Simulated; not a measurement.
# Mg2Ba2Si2, r2SCAN with spin-orbit coupling: a self-consistent calculation at fixed positions

Program: an electronic-structure code (development build), plane waves with its own PAW datasets. The cell is a known structure type with other elements put in, at an estimated volume. It was generated, and needn't be a real material.

## Input

Lengths are in Å, energies in eV and positions fractional. Keys for the starting density, mixing and convergence are left out.

```yaml
crystal:
  lattice:
    - [4.60541, 0.0, 0.0]
    - [0.0, 4.60541, 0.0]
    - [0.0, 0.0, 7.860958]
  atoms:
    - { symbol: Mg, position: [0.0, 0.0, 0.0] }
    - { symbol: Mg, position: [0.5, 0.5, 0.0] }
    - { symbol: Ba, position: [0.5, 0.0, 0.661] }
    - { symbol: Ba, position: [0.0, 0.5, 0.339] }
    - { symbol: Si, position: [0.5, 0.0, 0.205] }
    - { symbol: Si, position: [0.0, 0.5, 0.795] }
kpoints:
  mp_grid: { grid: [4, 4, 3], shift: [0.5, 0.5, 0.0] }
magnetization:
  noncollinear: true
  spin_orbit: true
scf:
  occupations: { method: fermi_dirac }
hamiltonian:
  pseudopotentials: { kind: paw_fr }
  xc: r2scan
basis:
  ecutwfc: 500
```

## Result

- Free energy: -17035.3713 eV per cell, -2839.2285 eV per atom (its zero depends on the PAW datasets)
- Energy extrapolated to zero smearing: -17035.3660 eV per cell
- Valence electrons: 48
- k-points at the start of the run: 6
- Spin: spinor wavefunctions, with every site's spin moment under 0.01 μB

Electrons near each atom are the smooth valence density's integral over a sphere (radii in Å: Mg 1.40, Ba 1.40, Si 1.40). The spheres may overlap, only waves up to 11 Å⁻¹ are summed, and the values aren't ionic charges.

| Atom | Electrons |
|---|---|
| Mg 1 | 8.96 |
| Mg 2 | 8.96 |
| Ba 3 | 7.38 |
| Ba 4 | 7.38 |
| Si 5 | 3.21 |
| Si 6 | 3.21 |

Long-wave Fourier components of the smooth valence density, as its integral over the cell times exp(-iG·r), in electrons:

| h k l | d, Å | Re | Im |
|---|---|---|---|
| 0 0 1 | 7.861 | 11.9 | 0.00 |
| 0 1 1 | 3.974 | 0.00 | 4.64 |
| 0 1 -1 | 3.974 | 0.00 | -4.64 |
| 1 0 1 | 3.974 | 0.00 | -4.64 |
| 1 0 -1 | 3.974 | 0.00 | 4.64 |
| 0 0 2 | 3.930 | 7.61 | 0.00 |
| 1 1 0 | 3.256 | 4.04 | 0.00 |
| 1 -1 0 | 3.256 | 4.04 | 0.00 |
| 1 1 1 | 3.009 | 17.4 | 0.00 |
| 1 1 -1 | 3.009 | 17.4 | 0.00 |
| 1 -1 1 | 3.009 | 17.4 | 0.00 |
| 1 -1 -1 | 3.009 | 17.4 | 0.00 |
| 0 1 2 | 2.990 | 0.00 | -7.24 |
| 0 1 -2 | 2.990 | 0.00 | 7.24 |

This state isn't known to be the ground state.
